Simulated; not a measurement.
# Mg3Ce, PBE: a self-consistent calculation at fixed positions

Program: an electronic-structure code (development build), plane waves with its own PAW datasets. The cell is disordered. It was generated, and needn't be a real material.

## Input

Lengths are in Å, energies in eV and positions fractional. Keys for the starting density, mixing and convergence are left out.

```yaml
crystal:
  lattice:
    - [5.222648, -0.064264, 0.664619]
    - [-0.461425, 5.363469, -0.837895]
    - [0.739095, -0.219586, 4.254282]
  atoms:
    - { symbol: Mg, position: [0.939892, 0.370461, 0.654547] }
    - { symbol: Mg, position: [0.48228, 0.434529, 0.265966] }
    - { symbol: Mg, position: [0.477442, 0.048534, 0.63833] }
    - { symbol: Ce, position: [0.051366, 0.812565, 0.228064] }
kpoints:
  mp_grid: { grid: [4, 4, 5], shift: [0.0, 0.5, 0.5] }
magnetization:
  spin_polarized: false
scf:
  occupations: { method: fermi_dirac }
  lower_state_search: "off"
hamiltonian:
  pseudopotentials: { kind: paw }
  xc: pbe
basis:
  ecutwfc: 420
```

## Result

- Free energy: -12345.5389 eV per cell, -3086.3847 eV per atom (its zero depends on the PAW datasets)
- Energy extrapolated to zero smearing: -12345.3539 eV per cell
- Valence electrons: 42
- k-points at the start of the run: 40
- Spin: not polarised

Electrons near each atom are the smooth valence density's integral over a sphere (radii in Å: Mg 1.40, Ce 1.40). The spheres may overlap, only waves up to 11 Å⁻¹ are summed, and the values aren't ionic charges.

| Atom | Electrons |
|---|---|
| Mg 1 | 8.96 |
| Mg 2 | 8.90 |
| Mg 3 | 8.93 |
| Ce 4 | 9.33 |

Long-wave Fourier components of the smooth valence density, as its integral over the cell times exp(-iG·r), in electrons:

| h k l | d, Å | Re | Im |
|---|---|---|---|
| 0 1 0 | 5.311 | -2.37 | -4.52 |
| 1 0 0 | 5.024 | -1.23 | -1.59 |
| 0 0 1 | 4.056 | -9.57 | -1.94 |
| 1 -1 0 | 3.756 | -6.20 | -8.52 |
| 1 0 1 | 3.697 | -1.86 | 1.00 |
| 0 1 -1 | 3.570 | -9.31 | -0.33 |
| 1 1 0 | 3.553 | 0.08 | 2.31 |
| 1 -1 1 | 3.397 | -0.16 | -18.4 |
| 0 1 1 | 2.961 | 6.28 | 10.9 |
| 1 0 -1 | 2.799 | 5.33 | -3.87 |
| 1 1 1 | 2.768 | 16.1 | -12.7 |
| 0 2 0 | 2.656 | 7.00 | 10.2 |
| 1 1 -1 | 2.586 | -4.82 | 17.6 |
| 2 0 0 | 2.512 | 19.8 | 5.66 |

This state isn't known to be the ground state.
